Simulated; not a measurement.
# La2Ge2O6, PBE: a self-consistent calculation at fixed positions

Program: an electronic-structure code (development build), plane waves with its own PAW datasets. The cell is a known structure type with other elements put in, then strained and with its atoms displaced. It was generated, and needn't be a real material.

## Input

Lengths are in Å, energies in eV and positions fractional. Keys for the starting density, mixing and convergence are left out.

```yaml
crystal:
  lattice:
    - [2.656188, 1.422078, 4.338283]
    - [-2.708562, 1.403992, 4.376759]
    - [-0.04185, -3.292241, 4.522375]
  atoms:
    - { symbol: La, position: [0.197467, 0.28441, 0.260689] }
    - { symbol: La, position: [0.757005, 0.719306, 0.745558] }
    - { symbol: Ge, position: [0.982955, 0.019421, 0.979021] }
    - { symbol: Ge, position: [0.46437, 0.580495, 0.472538] }
    - { symbol: O, position: [0.754444, 0.747349, 0.2671] }
    - { symbol: O, position: [0.229991, 0.804394, 0.683351] }
    - { symbol: O, position: [0.750493, 0.283309, 0.794201] }
    - { symbol: O, position: [0.210864, 0.289635, 0.766388] }
    - { symbol: O, position: [0.750229, 0.289657, 0.22347] }
    - { symbol: O, position: [0.252393, 0.71276, 0.249879] }
kpoints:
  mp_grid: { grid: [4, 4, 4], shift: [0.0, 0.0, 0.0] }
magnetization:
  spin_polarized: false
scf:
  occupations: { method: fermi_dirac, width: 0.0504 }
  lower_state_search: "off"
hamiltonian:
  pseudopotentials: { kind: paw }
  xc: pbe
basis:
  ecutwfc: 420
```

## Result

- Free energy: -24497.1226 eV per cell, -2449.7123 eV per atom (its zero depends on the PAW datasets)
- Energy extrapolated to zero smearing: -24497.1073 eV per cell
- Valence electrons: 86
- k-points at the start of the run: 36
- Spin: not polarised

Electrons near each atom are the smooth valence density's integral over a sphere (radii in Å: La 1.40, Ge 1.40, O 0.95). The spheres may overlap, only waves up to 11 Å⁻¹ are summed, and the values aren't ionic charges.

| Atom | Electrons |
|---|---|
| La 1 | 8.35 |
| La 2 | 8.43 |
| Ge 3 | 15.05 |
| Ge 4 | 15.27 |
| O 5 | 5.91 |
| O 6 | 5.91 |
| O 7 | 5.96 |
| O 8 | 5.79 |
| O 9 | 5.75 |
| O 10 | 5.85 |

Long-wave Fourier components of the smooth valence density, as its integral over the cell times exp(-iG·r), in electrons:

| h k l | d, Å | Re | Im |
|---|---|---|---|
| 0 0 1 | 4.527 | -0.41 | -1.02 |
| 1 1 1 | 4.404 | 3.07 | 1.93 |
| 0 1 0 | 4.353 | -4.65 | 3.99 |
| 1 0 0 | 4.340 | 4.68 | -0.72 |
| 0 1 1 | 3.901 | 18.9 | -6.47 |
| 1 0 1 | 3.841 | 18.6 | 10.2 |
| 1 1 0 | 3.707 | 19.5 | -6.76 |
| 1 1 2 | 2.796 | 18.5 | 0.80 |
| 1 0 -1 | 2.711 | 16.5 | 2.52 |
| 0 1 -1 | 2.697 | 12.6 | -13.6 |
| 1 -1 0 | 2.682 | 13.4 | 7.91 |
| 1 2 1 | 2.664 | 13.3 | -1.57 |
| 2 1 1 | 2.639 | 15.8 | 6.67 |
| 0 1 2 | 2.382 | 7.42 | 1.66 |

This state isn't known to be the ground state.
